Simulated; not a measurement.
# Cl8Li6Ni, PBE: a self-consistent calculation at fixed positions

Program: an electronic-structure code (development build), plane waves with its own PAW datasets. The cell is a known structure type with other elements put in, at an estimated volume. It was generated, and needn't be a real material.

## Input

Lengths are in Å, energies in eV and positions fractional. Keys for the starting density, mixing and convergence are left out.

```yaml
crystal:
  lattice:
    - [0.0, 5.159601, 5.159601]
    - [5.159601, 0.0, 5.159601]
    - [5.159601, 5.159601, 0.0]
  atoms:
    - { symbol: Cl, position: [0.757, 0.243, 0.243] }
    - { symbol: Cl, position: [0.243, 0.757, 0.243] }
    - { symbol: Cl, position: [0.243, 0.757, 0.757] }
    - { symbol: Cl, position: [0.757, 0.243, 0.757] }
    - { symbol: Cl, position: [0.243, 0.243, 0.757] }
    - { symbol: Cl, position: [0.757, 0.757, 0.243] }
    - { symbol: Cl, position: [0.25, 0.25, 0.25] }
    - { symbol: Cl, position: [0.75, 0.75, 0.75] }
    - { symbol: Li, position: [0.5, 0.0, 0.0] }
    - { symbol: Li, position: [0.5, 0.0, 0.5] }
    - { symbol: Li, position: [0.0, 0.5, 0.5] }
    - { symbol: Li, position: [0.0, 0.5, 0.0] }
    - { symbol: Li, position: [0.5, 0.5, 0.0] }
    - { symbol: Li, position: [0.0, 0.0, 0.5] }
    - { symbol: Ni, position: [0.0, 0.0, 0.0] }
kpoints:
  mp_grid: { grid: [3, 3, 3], shift: [0.0, 0.0, 0.0] }
magnetization:
  spin_polarized: false
scf:
  occupations: { method: fermi_dirac }
  lower_state_search: "off"
hamiltonian:
  pseudopotentials: { kind: paw }
  xc: pbe
basis:
  ecutwfc: 420
```

## Result

- Free energy: -15726.7879 eV per cell, -1048.4525 eV per atom (its zero depends on the PAW datasets)
- Energy extrapolated to zero smearing: -15726.6686 eV per cell
- Valence electrons: 92
- k-points at the start of the run: 4
- Spin: not polarised

Electrons near each atom are the smooth valence density's integral over a sphere (radii in Å: Cl 1.28, Li 1.40, Ni 1.38). The spheres may overlap, only waves up to 11 Å⁻¹ are summed, and the values aren't ionic charges.

| Atom | Electrons |
|---|---|
| Cl 1 | 6.23 |
| Cl 2 | 6.23 |
| Cl 3 | 6.23 |
| Cl 4 | 6.23 |
| Cl 5 | 6.23 |
| Cl 6 | 6.23 |
| Cl 7 | 6.27 |
| Cl 8 | 6.27 |
| Li 9 | 2.61 |
| Li 10 | 2.61 |
| Li 11 | 2.61 |
| Li 12 | 2.61 |
| Li 13 | 2.61 |
| Li 14 | 2.61 |
| Ni 15 | 17.13 |

Long-wave Fourier components of the smooth valence density, as its integral over the cell times exp(-iG·r), in electrons:

| h k l | d, Å | Re | Im |
|---|---|---|---|
| 0 0 1 | 5.958 | 18.0 | 0.00 |
| 0 1 0 | 5.958 | 18.0 | 0.00 |
| 1 0 0 | 5.958 | 18.0 | 0.00 |
| 1 1 1 | 5.958 | 18.0 | 0.00 |
| 0 1 1 | 5.160 | 11.4 | 0.00 |
| 1 0 1 | 5.160 | 11.4 | 0.00 |
| 1 1 0 | 5.160 | 11.4 | 0.00 |
| 1 2 1 | 3.648 | 10.7 | 0.00 |
| 2 1 1 | 3.648 | 10.7 | 0.00 |
| 0 1 -1 | 3.648 | 10.7 | 0.00 |
| 1 0 -1 | 3.648 | 10.7 | 0.00 |
| 1 1 2 | 3.648 | 10.7 | 0.00 |
| 1 -1 0 | 3.648 | 10.7 | 0.00 |
| 0 1 2 | 3.111 | 13.4 | 0.00 |

This state isn't known to be the ground state.
